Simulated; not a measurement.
# RbF3V, ωPBEh: a self-consistent calculation at fixed positions

Program: an electronic-structure code (development build), plane waves with its own PAW datasets. The cell matches entry 4344528 of the Crystallography Open Database, at 1.002 times its volume per atom.

## Input

Lengths are in Å, energies in eV and positions fractional. Keys for the starting density, mixing and convergence are left out.

```yaml
crystal:
  lattice:
    - [4.18501596, 0.0, 0.0]
    - [0.0, 4.18501596, 0.0]
    - [0.0, 0.0, 4.18501596]
  atoms:
    - { symbol: Rb, position: [0.0, 0.0, 0.0] }
    - { symbol: F, position: [0.5, 0.5, 0.0] }
    - { symbol: F, position: [0.0, 0.5, 0.5] }
    - { symbol: F, position: [0.5, 0.0, 0.5] }
    - { symbol: V, position: [0.5, 0.5, 0.5] }
kpoints:
  mp_grid: { grid: [2, 2, 2], shift: [0, 0, 0] }
magnetization:
  spin_polarized: true
scf:
  occupations: { method: methfessel_paxton, width: 0.0743 }
hamiltonian:
  pseudopotentials: { kind: paw }
  xc: wpbeh
basis:
  ecutwfc: 420
```

## Result

The hybrid ran on the mesh above. Its free energy and density were then corrected to a 4×4×4 mesh, by adding the change that a PBE run showed between the two meshes.

- Free energy: -8613.3855 eV per cell, -1722.6771 eV per atom (its zero depends on the PAW datasets)
- Valence electrons: 43
- k-points at the start of the run: 4
- Spin: collinear
- Total spin moment of the cell: about 3.0 μB

Electrons near each atom are the smooth valence density's integral over a sphere (radii in Å: Rb 1.40, F 0.96, V 1.40). The spheres may overlap, only waves up to 11 Å⁻¹ are summed, and the values aren't ionic charges. The spin moments are the program's own, from other spheres that don't overlap.

| Atom | Electrons | Spin moment, μB |
|---|---|---|
| Rb 1 | 7.48 | 0.00 |
| F 2 | 6.77 | 0.03 |
| F 3 | 6.77 | 0.03 |
| F 4 | 6.77 | 0.03 |
| V 5 | 12.20 | 2.29 |

Long-wave Fourier components of the smooth valence density, as its integral over the cell times exp(-iG·r), in electrons:

| h k l | d, Å | Re | Im |
|---|---|---|---|
| 0 0 1 | 4.185 | -10.5 | 0.00 |
| 0 1 0 | 4.185 | -10.5 | 0.00 |
| 1 0 0 | 4.185 | -10.5 | 0.00 |
| 0 1 1 | 2.959 | 6.89 | 0.00 |
| 0 1 -1 | 2.959 | 6.89 | 0.00 |
| 1 0 1 | 2.959 | 6.89 | 0.00 |
| 1 0 -1 | 2.959 | 6.89 | 0.00 |
| 1 1 0 | 2.959 | 6.89 | 0.00 |
| 1 -1 0 | 2.959 | 6.89 | 0.00 |
| 1 1 1 | 2.416 | 10.2 | 0.00 |
| 1 1 -1 | 2.416 | 10.2 | 0.00 |
| 1 -1 1 | 2.416 | 10.2 | 0.00 |
| 1 -1 -1 | 2.416 | 10.2 | 0.00 |
| 0 0 2 | 2.092 | 20.9 | 0.00 |

This state isn't known to be the ground state. A hybrid can settle in a wrong state on a partly filled d or f shell, so these values are doubtful.
